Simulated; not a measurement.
# Cu2As4Yb2, r2SCAN: a self-consistent calculation at fixed positions

Program: an electronic-structure code (development build), plane waves with its own PAW datasets. The cell is a crystal's, with a point defect. It was generated, and needn't be a real material.

## Input

Lengths are in Å, energies in eV and positions fractional. Keys for the starting density, mixing and convergence are left out.

```yaml
crystal:
  lattice:
    - [3.801994, 0.00987, 0.026093]
    - [0.00987, 3.815986, 0.045649]
    - [0.066169, 0.115762, 9.527821]
  atoms:
    - { symbol: Cu, position: [0.702925, 0.279222, 0.503004] }
    - { symbol: Cu, position: [0.230324, 0.755789, 0.513325] }
    - { symbol: As, position: [0.260836, 0.258733, 0.281159] }
    - { symbol: Yb, position: [0.720732, 0.762429, 0.76575] }
    - { symbol: Yb, position: [0.732573, 0.251881, 0.988045] }
    - { symbol: As, position: [0.21891, 0.785622, 0.991515] }
    - { symbol: As, position: [0.70935, 0.80116, 0.33112] }
    - { symbol: As, position: [0.288357, 0.276034, 0.660983] }
kpoints:
  mp_grid: { grid: [5, 5, 2], shift: [0.5, 0.5, 0.5] }
magnetization:
  spin_polarized: false
scf:
  occupations: { method: fermi_dirac }
  lower_state_search: standard
hamiltonian:
  pseudopotentials: { kind: paw }
  xc: r2scan
basis:
  ecutwfc: 500
```

## Result

- Free energy: -60334.2990 eV per cell, -7541.7874 eV per atom (its zero depends on the PAW datasets)
- Energy extrapolated to zero smearing: -60334.1967 eV per cell
- Valence electrons: 146
- k-points at the start of the run: 25
- Spin: not polarised

Electrons near each atom are the smooth valence density's integral over a sphere (radii in Å: Cu 1.40, As 1.40, Yb 1.40). The spheres may overlap, only waves up to 11 Å⁻¹ are summed, and the values aren't ionic charges.

| Atom | Electrons |
|---|---|
| Cu 1 | 18.96 |
| Cu 2 | 18.86 |
| As 3 | 13.97 |
| Yb 4 | 22.35 |
| Yb 5 | 22.32 |
| As 6 | 14.47 |
| As 7 | 14.20 |
| As 8 | 14.62 |

Long-wave Fourier components of the smooth valence density, as the integral over the cell of the density times exp(-iG·r), in electrons:

| h k l | d, Å | Re | Im |
|---|---|---|---|
| 0 0 1 | 9.525 | -14.7 | 12.8 |
| 0 0 2 | 4.763 | 22.7 | 8.97 |
| 0 1 0 | 3.815 | 2.60 | -0.31 |
| 1 0 0 | 3.802 | -12.3 | 13.1 |
| 0 1 1 | 3.571 | -6.30 | -5.01 |
| 1 0 1 | 3.548 | -4.12 | 9.34 |
| 1 0 -1 | 3.514 | 15.0 | 14.0 |
| 0 1 -1 | 3.513 | 14.4 | -0.04 |
| 0 0 3 | 3.175 | 19.3 | 4.10 |
| 0 1 2 | 3.013 | -15.0 | -9.37 |
| 1 0 2 | 2.991 | -16.1 | -2.47 |
| 1 0 -2 | 2.951 | 23.2 | -0.44 |
| 0 1 -2 | 2.943 | 11.3 | -18.1 |
| 1 1 0 | 2.700 | 9.67 | 7.86 |

This state isn't known to be the ground state.
